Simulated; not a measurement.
# Mg4Sb4Eu2, PBE: a self-consistent calculation at fixed positions

Program: an electronic-structure code (development build), plane waves with its own PAW datasets. The cell is strained, with displaced atoms. It was generated, and needn't be a real material.

## Input

Lengths are in Å, energies in eV and positions fractional. Keys for the starting density, mixing and convergence are left out.

```yaml
crystal:
  lattice:
    - [7.190149, 4.172219, 0.218118]
    - [-2.448238, 4.261457, -0.184878]
    - [5.150689, -0.204436, 7.437903]
  atoms:
    - { symbol: Mg, position: [0.351013, 0.321061, 0.631393] }
    - { symbol: Mg, position: [0.864702, 0.801708, 0.62947] }
    - { symbol: Mg, position: [0.161439, 0.174798, 0.361754] }
    - { symbol: Mg, position: [0.643295, 0.707275, 0.375706] }
    - { symbol: Sb, position: [0.454887, 0.867722, 0.747245] }
    - { symbol: Sb, position: [0.955023, 0.363788, 0.739694] }
    - { symbol: Sb, position: [0.038484, 0.617355, 0.256279] }
    - { symbol: Sb, position: [0.5447, 0.125728, 0.252356] }
    - { symbol: Eu, position: [0.000161, 0.98197, 0.999958] }
    - { symbol: Eu, position: [0.506952, 0.508785, 0.996947] }
kpoints:
  mp_grid: { grid: [3, 4, 3], shift: [0.5, 0.0, 0.0] }
magnetization:
  spin_polarized: false
scf:
  occupations: { method: fermi_dirac }
  lower_state_search: "off"
hamiltonian:
  pseudopotentials: { kind: paw }
  xc: pbe
basis:
  ecutwfc: 420
```

## Result

- Free energy: -51159.1434 eV per cell, -5115.9143 eV per atom (its zero depends on the PAW datasets)
- Energy extrapolated to zero smearing: -51158.1976 eV per cell
- Valence electrons: 134
- k-points at the start of the run: 19
- Spin: not polarised

Electrons near each atom are the smooth valence density's integral over a sphere (radii in Å: Mg 1.40, Sb 1.40, Eu 1.40). The spheres may overlap, only waves up to 11 Å⁻¹ are summed, and the values aren't ionic charges.

| Atom | Electrons |
|---|---|
| Mg 1 | 8.91 |
| Mg 2 | 8.92 |
| Mg 3 | 8.92 |
| Mg 4 | 8.91 |
| Sb 5 | 13.25 |
| Sb 6 | 13.28 |
| Sb 7 | 13.25 |
| Sb 8 | 13.27 |
| Eu 9 | 14.70 |
| Eu 10 | 14.70 |

Long-wave Fourier components of the smooth valence density, as its integral over the cell times exp(-iG·r), in electrons:

| h k l | d, Å | Re | Im |
|---|---|---|---|
| 1 0 1 | 7.374 | -0.43 | 1.00 |
| 0 0 1 | 7.212 | 3.17 | 0.22 |
| 1 0 0 | 7.030 | -0.08 | 0.04 |
| 0 1 -1 | 4.759 | 0.79 | 2.85 |
| 0 1 0 | 4.533 | 0.36 | 2.51 |
| 1 0 2 | 4.264 | -0.23 | -0.80 |
| 1 1 0 | 4.236 | -13.8 | -0.29 |
| 1 -1 1 | 4.207 | -11.9 | -0.19 |
| 2 0 1 | 4.152 | -16.7 | -0.54 |
| 1 0 -1 | 4.065 | -0.38 | 0.33 |
| 1 -1 2 | 3.797 | 50.7 | -1.09 |
| 1 1 -1 | 3.719 | 16.5 | -2.93 |
| 2 0 2 | 3.687 | 18.4 | -3.56 |
| 0 0 2 | 3.606 | -20.8 | -0.20 |

This state isn't known to be the ground state.
